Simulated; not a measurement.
# N2Ti2I2, revPBE with spin-orbit coupling: a self-consistent calculation at fixed positions

Program: an electronic-structure code (development build), plane waves with its own PAW datasets. The cell is strained, with displaced atoms. It was generated, and needn't be a real material.

## Input

Lengths are in Å, energies in eV and positions fractional. Keys for the starting density, mixing and convergence are left out.

```yaml
crystal:
  lattice:
    - [3.82643, -0.056208, 0.016295]
    - [-0.050133, 3.392698, -0.070496]
    - [0.037026, -0.179599, 8.707089]
  atoms:
    - { symbol: "N", position: [0.994071, 0.007373, 0.972821] }
    - { symbol: "N", position: [0.502255, 0.495289, 0.035539] }
    - { symbol: Ti, position: [0.998367, 0.506772, 0.067756], spin: 1, spin_axis: [0.00425, -0.02062, 0.99978] }
    - { symbol: Ti, position: [0.479816, 0.987474, 0.921996], spin: 1, spin_axis: [0.00425, -0.02062, 0.99978] }
    - { symbol: I, position: [0.974623, 0.995941, 0.320301] }
    - { symbol: I, position: [0.506063, 0.498504, 0.678914] }
kpoints:
  mp_grid: { grid: [5, 5, 2], shift: [0.5, 0.0, 0.5] }
magnetization:
  noncollinear: true
  spin_orbit: true
scf:
  occupations: { method: gaussian, width: 0.0374 }
hamiltonian:
  pseudopotentials: { kind: paw_fr }
  xc: revpbe
basis:
  ecutwfc: 420
```

## Result

- Free energy: -20826.4215 eV per cell, -3471.0702 eV per atom (its zero depends on the PAW datasets)
- Energy extrapolated to zero smearing: -20826.4215 eV per cell
- Valence electrons: 68
- k-points at the start of the run: 50
- Spin: spinor wavefunctions, with every site's spin moment under 0.01 μB

Electrons near each atom are the smooth valence density's integral over a sphere (radii in Å: N 1.02, Ti 1.40, I 1.40). The spheres may overlap, only waves up to 11 Å⁻¹ are summed, and the values aren't ionic charges.

| Atom | Electrons |
|---|---|
| N 1 | 5.19 |
| N 2 | 5.12 |
| Ti 3 | 12.20 |
| Ti 4 | 11.92 |
| I 5 | 15.18 |
| I 6 | 15.21 |

Long-wave Fourier components of the smooth valence density, as its integral over the cell times exp(-iG·r), in electrons:

| h k l | d, Å | Re | Im |
|---|---|---|---|
| 0 0 1 | 8.701 | 15.7 | 0.34 |
| 0 0 2 | 4.351 | 2.46 | 0.23 |
| 1 0 0 | 3.825 | -0.09 | 1.57 |
| 1 0 1 | 3.511 | 2.19 | -27.7 |
| 1 0 -1 | 3.492 | -1.31 | 24.4 |
| 0 1 0 | 3.389 | -0.02 | 0.87 |
| 0 1 -1 | 3.203 | -0.35 | 11.7 |
| 0 1 1 | 3.115 | 0.04 | -10.5 |
| 0 0 3 | 2.900 | 27.6 | -0.05 |
| 1 0 2 | 2.884 | 0.79 | 4.93 |
| 1 0 -2 | 2.862 | 1.03 | -7.94 |
| 0 1 -2 | 2.729 | -0.17 | -27.3 |
| 0 1 2 | 2.622 | -1.05 | 26.6 |
| 1 -1 0 | 2.574 | 10.8 | 0.23 |

This state isn't known to be the ground state.
